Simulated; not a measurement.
# Ru2Si2Gd2, r2SCAN: a self-consistent calculation at fixed positions

Program: an electronic-structure code (development build), plane waves with its own PAW datasets. The cell is strained, with displaced atoms. It was generated, and needn't be a real material.

## Input

Lengths are in Å, energies in eV and positions fractional. Keys for the starting density, mixing and convergence are left out.

```yaml
crystal:
  lattice:
    - [4.281943, 0.035024, -0.007988]
    - [0.035024, 4.315804, 0.004247]
    - [-0.012607, 0.006703, 6.862136]
  atoms:
    - { symbol: Ru, position: [0.725579, 0.237494, 0.051706] }
    - { symbol: Ru, position: [0.235915, 0.775994, 0.985143] }
    - { symbol: Si, position: [0.246623, 0.281409, 0.174532] }
    - { symbol: Si, position: [0.73527, 0.690127, 0.782188] }
    - { symbol: Gd, position: [0.242355, 0.229493, 0.678228] }
    - { symbol: Gd, position: [0.785095, 0.72629, 0.336206] }
kpoints:
  mp_grid: { grid: [4, 4, 3], shift: [0.5, 0.0, 0.5] }
magnetization:
  spin_polarized: false
scf:
  occupations: { method: fermi_dirac, width: 0.026 }
  lower_state_search: standard
hamiltonian:
  pseudopotentials: { kind: paw }
  xc: r2scan
basis:
  ecutwfc: 500
```

## Result

- Free energy: -31739.2583 eV per cell, -5289.8764 eV per atom (its zero depends on the PAW datasets)
- Energy extrapolated to zero smearing: -31739.2490 eV per cell
- Valence electrons: 76
- k-points at the start of the run: 24
- Spin: not polarised

Electrons near each atom are the smooth valence density's integral over a sphere (radii in Å: Ru 1.40, Si 1.40, Gd 1.40). The spheres may overlap, only waves up to 11 Å⁻¹ are summed, and the values aren't ionic charges.

| Atom | Electrons |
|---|---|
| Ru 1 | 15.33 |
| Ru 2 | 15.20 |
| Si 3 | 3.85 |
| Si 4 | 3.33 |
| Gd 5 | 15.85 |
| Gd 6 | 15.87 |

Long-wave Fourier components of the smooth valence density, as its integral over the cell times exp(-iG·r), in electrons:

| h k l | d, Å | Re | Im |
|---|---|---|---|
| 0 0 1 | 6.862 | 15.2 | -2.29 |
| 0 1 0 | 4.315 | 1.41 | -0.26 |
| 1 0 0 | 4.282 | 2.60 | -0.35 |
| 0 1 1 | 3.656 | 16.2 | 1.56 |
| 0 1 -1 | 3.650 | -10.7 | -3.52 |
| 1 0 -1 | 3.639 | -24.9 | -0.63 |
| 1 0 1 | 3.626 | 20.3 | -3.23 |
| 0 0 2 | 3.431 | 3.97 | -4.13 |
| 1 1 0 | 3.064 | -3.99 | 0.10 |
| 1 -1 0 | 3.015 | 3.43 | -7.93 |
| 1 1 -1 | 2.799 | 22.8 | 3.98 |
| 1 1 1 | 2.797 | 29.6 | -0.56 |
| 1 -1 -1 | 2.764 | -23.6 | -3.75 |
| 1 -1 1 | 2.756 | -27.4 | 2.36 |

This state isn't known to be the ground state.
